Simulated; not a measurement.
# Rb2Sb2O4, PBE with spin-orbit coupling: a self-consistent calculation at fixed positions

Program: an electronic-structure code (development build), plane waves with its own PAW datasets. The cell is a known structure type with other elements put in, at an estimated volume. It was generated, and needn't be a real material.

## Input

Lengths are in Å, energies in eV and positions fractional. Keys for the starting density, mixing and convergence are left out.

```yaml
crystal:
  lattice:
    - [4.046518, 4.880614, 0.0]
    - [4.046518, -4.880614, 0.0]
    - [2.943361, 0.0, -4.728708]
  atoms:
    - { symbol: Rb, position: [0.64782, 0.35218, 0.75] }
    - { symbol: Rb, position: [0.35218, 0.64782, 0.25] }
    - { symbol: Sb, position: [0.08025, 0.91975, 0.75] }
    - { symbol: Sb, position: [0.91975, 0.08025, 0.25] }
    - { symbol: O, position: [0.7868, 0.8742, 0.7015] }
    - { symbol: O, position: [0.1258, 0.2132, 0.7985] }
    - { symbol: O, position: [0.2132, 0.1258, 0.2985] }
    - { symbol: O, position: [0.8742, 0.7868, 0.2015] }
kpoints:
  mp_grid: { grid: [3, 3, 4], shift: [0.5, 0.5, 0.0] }
magnetization:
  noncollinear: true
  spin_orbit: true
scf:
  occupations: { method: fermi_dirac }
hamiltonian:
  pseudopotentials: { kind: paw_fr }
  xc: pbe
basis:
  ecutwfc: 420
```

## Result

- Free energy: -21781.0243 eV per cell, -2722.6280 eV per atom (its zero depends on the PAW datasets)
- Energy extrapolated to zero smearing: -21781.0243 eV per cell
- Valence electrons: 72
- k-points at the start of the run: 14
- Spin: spinor wavefunctions, with every site's spin moment under 0.01 μB

Electrons near each atom are the smooth valence density's integral over a sphere (radii in Å: Rb 1.40, Sb 1.40, O 0.95). The spheres may overlap, only waves up to 11 Å⁻¹ are summed, and the values aren't ionic charges.

| Atom | Electrons |
|---|---|
| Rb 1 | 7.45 |
| Rb 2 | 7.45 |
| Sb 3 | 13.50 |
| Sb 4 | 13.50 |
| O 5 | 5.70 |
| O 6 | 5.70 |
| O 7 | 5.70 |
| O 8 | 5.70 |

Long-wave Fourier components of the smooth valence density, as the integral over the cell of the density times exp(-iG·r), in electrons:

| h k l | d, Å | Re | Im |
|---|---|---|---|
| 0 1 0 | 5.619 | 24.0 | 0.00 |
| 1 0 0 | 5.619 | 24.0 | 0.00 |
| 1 -1 0 | 4.881 | 27.6 | 0.00 |
| 0 1 1 | 4.774 | -0.05 | 0.00 |
| 1 0 1 | 4.774 | 0.05 | 0.00 |
| 1 1 0 | 3.435 | 18.8 | 0.00 |
| 1 -1 1 | 3.396 | 15.9 | 0.00 |
| 1 -1 -1 | 3.396 | -15.9 | 0.00 |
| 0 2 1 | 3.066 | -30.9 | 0.00 |
| 2 0 1 | 3.066 | 30.9 | 0.00 |
| 0 1 -1 | 3.030 | -1.54 | 0.00 |
| 1 0 -1 | 3.030 | 1.54 | 0.00 |
| 1 -2 0 | 2.941 | 14.1 | 0.00 |
| 2 -1 0 | 2.941 | 14.1 | 0.00 |

This state isn't known to be the ground state.
